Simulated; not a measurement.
# RuRh2Ti3Ge3, PBE: a self-consistent calculation at fixed positions

Program: an electronic-structure code (development build), plane waves with its own PAW datasets. The cell is a crystal's, with a point defect. It was generated, and needn't be a real material.

## Input

Lengths are in Å, energies in eV and positions fractional. Keys for the starting density, mixing and convergence are left out.

```yaml
crystal:
  lattice:
    - [6.638786, 0.247229, 0.049034]
    - [-3.105286, 5.555019, 0.084876]
    - [0.027475, 0.070778, 3.730351]
  atoms:
    - { symbol: Ru, position: [0.292897, 0.027124, 0.438637] }
    - { symbol: Rh, position: [0.766274, 0.7199, 0.375373] }
    - { symbol: Rh, position: [0.019712, 0.29176, 0.565785] }
    - { symbol: Ti, position: [0.638589, 0.020223, 0.098505] }
    - { symbol: Ti, position: [0.376448, 0.398062, 0.996172] }
    - { symbol: Ti, position: [0.999357, 0.592568, 0.039593] }
    - { symbol: Ge, position: [0.319894, 0.636995, 0.552267] }
    - { symbol: Ge, position: [0.685386, 0.338434, 0.52777] }
    - { symbol: Ge, position: [0.970066, 0.994073, 0.988917] }
kpoints:
  mp_grid: { grid: [3, 3, 5], shift: [0.0, 0.0, 0.5] }
magnetization:
  spin_polarized: false
scf:
  occupations: { method: fermi_dirac, width: 0.0159 }
  lower_state_search: "off"
hamiltonian:
  pseudopotentials: { kind: paw }
  xc: pbe
basis:
  ecutwfc: 420
```

## Result

- Free energy: -39070.5794 eV per cell, -4341.1755 eV per atom (its zero depends on the PAW datasets)
- Energy extrapolated to zero smearing: -39070.5749 eV per cell
- Valence electrons: 128
- k-points at the start of the run: 23
- Spin: not polarised

Electrons near each atom are the smooth valence density's integral over a sphere (radii in Å: Ru 1.40, Rh 1.40, Ti 1.40, Ge 1.40). The spheres may overlap, only waves up to 11 Å⁻¹ are summed, and the values aren't ionic charges.

| Atom | Electrons |
|---|---|
| Ru 1 | 15.14 |
| Rh 2 | 16.72 |
| Rh 3 | 16.78 |
| Ti 4 | 11.05 |
| Ti 5 | 10.95 |
| Ti 6 | 11.05 |
| Ge 7 | 13.60 |
| Ge 8 | 13.65 |
| Ge 9 | 13.82 |

Long-wave Fourier components of the smooth valence density, as its integral over the cell times exp(-iG·r), in electrons:

| h k l | d, Å | Re | Im |
|---|---|---|---|
| 1 0 0 | 5.913 | 11.0 | 2.82 |
| 0 1 0 | 5.664 | -1.90 | -4.57 |
| 1 -1 0 | 5.541 | 4.91 | 2.36 |
| 0 0 1 | 3.728 | -17.3 | -8.88 |
| 1 1 0 | 3.391 | -0.31 | 0.85 |
| 2 -1 0 | 3.312 | 12.7 | 8.89 |
| 1 0 1 | 3.198 | 16.8 | 7.52 |
| 1 -2 0 | 3.180 | 4.78 | -11.8 |
| 0 1 1 | 3.169 | 21.2 | -4.79 |
| 1 0 -1 | 3.111 | -2.27 | -0.88 |
| 1 -1 -1 | 3.104 | 21.1 | 7.89 |
| 1 -1 1 | 3.082 | 0.80 | -0.84 |
| 0 1 -1 | 3.062 | -0.73 | 12.5 |
| 2 0 0 | 2.957 | -6.14 | 8.74 |

This state isn't known to be the ground state.
